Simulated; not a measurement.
# RbDyCs2F6, PBE: a self-consistent calculation at fixed positions

Program: an electronic-structure code (development build), plane waves with its own PAW datasets. The cell is strained, with displaced atoms. It was generated, and needn't be a real material.

## Input

Lengths are in Å, energies in eV and positions fractional. Keys for the starting density, mixing and convergence are left out.

```yaml
crystal:
  lattice:
    - [-0.032312, 4.863944, 4.86684]
    - [4.890182, -0.017228, 4.851756]
    - [4.86759, 4.826269, 0.005363]
  atoms:
    - { symbol: Rb, position: [0.485973, 0.461006, 0.561331] }
    - { symbol: Dy, position: [0.956287, 0.999934, 0.02784] }
    - { symbol: Cs, position: [0.256343, 0.266951, 0.256043] }
    - { symbol: Cs, position: [0.746816, 0.758565, 0.779655] }
    - { symbol: F, position: [0.785702, 0.229208, 0.242295] }
    - { symbol: F, position: [0.201906, 0.755136, 0.237955] }
    - { symbol: F, position: [0.224523, 0.800561, 0.773689] }
    - { symbol: F, position: [0.760151, 0.25821, 0.73145] }
    - { symbol: F, position: [0.239678, 0.230214, 0.764173] }
    - { symbol: F, position: [0.768269, 0.7397, 0.213105] }
kpoints:
  mp_grid: { grid: [3, 3, 3], shift: [0.0, 0.5, 0.0] }
magnetization:
  spin_polarized: false
scf:
  occupations: { method: fermi_dirac }
  lower_state_search: "off"
hamiltonian:
  pseudopotentials: { kind: paw }
  xc: pbe
basis:
  ecutwfc: 420
```

## Result

- Free energy: -30074.4478 eV per cell, -3007.4448 eV per atom (its zero depends on the PAW datasets)
- Energy extrapolated to zero smearing: -30074.0105 eV per cell
- Valence electrons: 89
- k-points at the start of the run: 14
- Spin: not polarised

Electrons near each atom are the smooth valence density's integral over a sphere (radii in Å: Rb 1.40, Dy 1.40, Cs 1.40, F 0.96). The spheres may overlap, only waves up to 11 Å⁻¹ are summed, and the values aren't ionic charges.

| Atom | Electrons |
|---|---|
| Rb 1 | 7.64 |
| Dy 2 | 17.80 |
| Cs 3 | 6.67 |
| Cs 4 | 6.68 |
| F 5 | 6.68 |
| F 6 | 6.67 |
| F 7 | 6.67 |
| F 8 | 6.70 |
| F 9 | 6.68 |
| F 10 | 6.69 |

Long-wave Fourier components of the smooth valence density, as its integral over the cell times exp(-iG·r), in electrons:

| h k l | d, Å | Re | Im |
|---|---|---|---|
| 1 0 0 | 5.654 | 15.1 | 4.03 |
| 0 1 0 | 5.631 | 12.9 | -1.87 |
| 1 1 1 | 5.605 | 12.9 | 2.05 |
| 0 0 1 | 5.596 | 14.1 | -0.29 |
| 0 1 1 | 4.895 | 24.8 | 3.16 |
| 1 1 0 | 4.857 | 23.1 | 5.88 |
| 1 0 1 | 4.854 | 24.4 | -2.14 |
| 1 -1 0 | 3.466 | 15.3 | -0.45 |
| 1 0 -1 | 3.451 | 13.2 | 10.2 |
| 1 2 1 | 3.444 | 15.2 | 1.90 |
| 2 1 1 | 3.440 | 14.3 | -3.43 |
| 1 1 2 | 3.427 | 14.1 | -3.50 |
| 0 1 -1 | 3.426 | 13.4 | 6.34 |
| 1 -1 -1 | 2.959 | 6.75 | 3.65 |

This state isn't known to be the ground state.
